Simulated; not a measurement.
# Ag4Eu2, r2SCAN: a self-consistent calculation at fixed positions

Program: an electronic-structure code (development build), plane waves with its own PAW datasets. The cell matches entry 1509793 of the Crystallography Open Database, at 0.969 times its volume per atom.

## Input

Lengths are in Å, energies in eV and positions fractional. Keys for the starting density, mixing and convergence are left out.

```yaml
crystal:
  lattice:
    - [-2.35138801, 3.70443791, 4.03886634]
    - [2.35138801, -3.70443791, 4.03886634]
    - [2.35138801, 3.70443791, -4.03886634]
  atoms:
    - { symbol: Ag, position: [0.89, 0.33, 0.56] }
    - { symbol: Ag, position: [0.27, 0.33, 0.94] }
    - { symbol: Ag, position: [0.11, 0.67, 0.44] }
    - { symbol: Ag, position: [0.73, 0.67, 0.06] }
    - { symbol: Eu, position: [0.29, 0.04, 0.25] }
    - { symbol: Eu, position: [0.71, 0.96, 0.75] }
kpoints:
  mp_grid: { grid: [4, 5, 5], shift: [0.5, 0.5, 0.0] }
magnetization:
  spin_polarized: true
scf:
  occupations: { method: fermi_dirac }
hamiltonian:
  pseudopotentials: { kind: paw }
  xc: r2scan
basis:
  ecutwfc: 500
```

## Result

- Free energy: -47977.9593 eV per cell, -7996.3266 eV per atom (its zero depends on the PAW datasets)
- Energy extrapolated to zero smearing: -47977.8919 eV per cell
- Valence electrons: 110
- k-points at the start of the run: 50
- Spin: collinear
- Total spin moment of the cell: about 14.2 μB

Electrons near each atom are the smooth valence density's integral over a sphere (radii in Å: Ag 1.40, Eu 1.40). The spheres may overlap, only waves up to 11 Å⁻¹ are summed, and the values aren't ionic charges. The spin moments are the program's own, from other spheres that don't overlap.

| Atom | Electrons | Spin moment, μB |
|---|---|---|
| Ag 1 | 18.18 | 0.00 |
| Ag 2 | 18.18 | -0.01 |
| Ag 3 | 18.18 | 0.00 |
| Ag 4 | 18.18 | -0.01 |
| Eu 5 | 14.79 | 6.85 |
| Eu 6 | 14.79 | 6.85 |

Long-wave Fourier components of the smooth valence density, as its integral over the cell times exp(-iG·r), in electrons:

| h k l | d, Å | Re | Im |
|---|---|---|---|
| 0 1 -1 | 5.460 | -14.6 | 0.00 |
| 1 0 0 | 5.460 | 14.6 | 0.00 |
| 0 1 0 | 4.064 | -5.71 | 0.00 |
| 1 0 -1 | 4.064 | -5.71 | 0.00 |
| 1 1 -1 | 4.039 | -11.1 | 0.00 |
| 1 -1 1 | 3.704 | 19.3 | 0.00 |
| 0 2 -1 | 2.831 | 23.9 | 0.00 |
| 1 1 0 | 2.831 | -23.9 | 0.00 |
| 1 1 -2 | 2.831 | 23.9 | 0.00 |
| 2 0 -1 | 2.831 | -23.9 | 0.00 |
| 0 1 -2 | 2.738 | -33.9 | 0.00 |
| 1 0 1 | 2.738 | -33.9 | 0.00 |
| 1 -2 1 | 2.738 | -33.9 | 0.00 |
| 2 -1 0 | 2.738 | -33.9 | 0.00 |

This state isn't known to be the ground state.
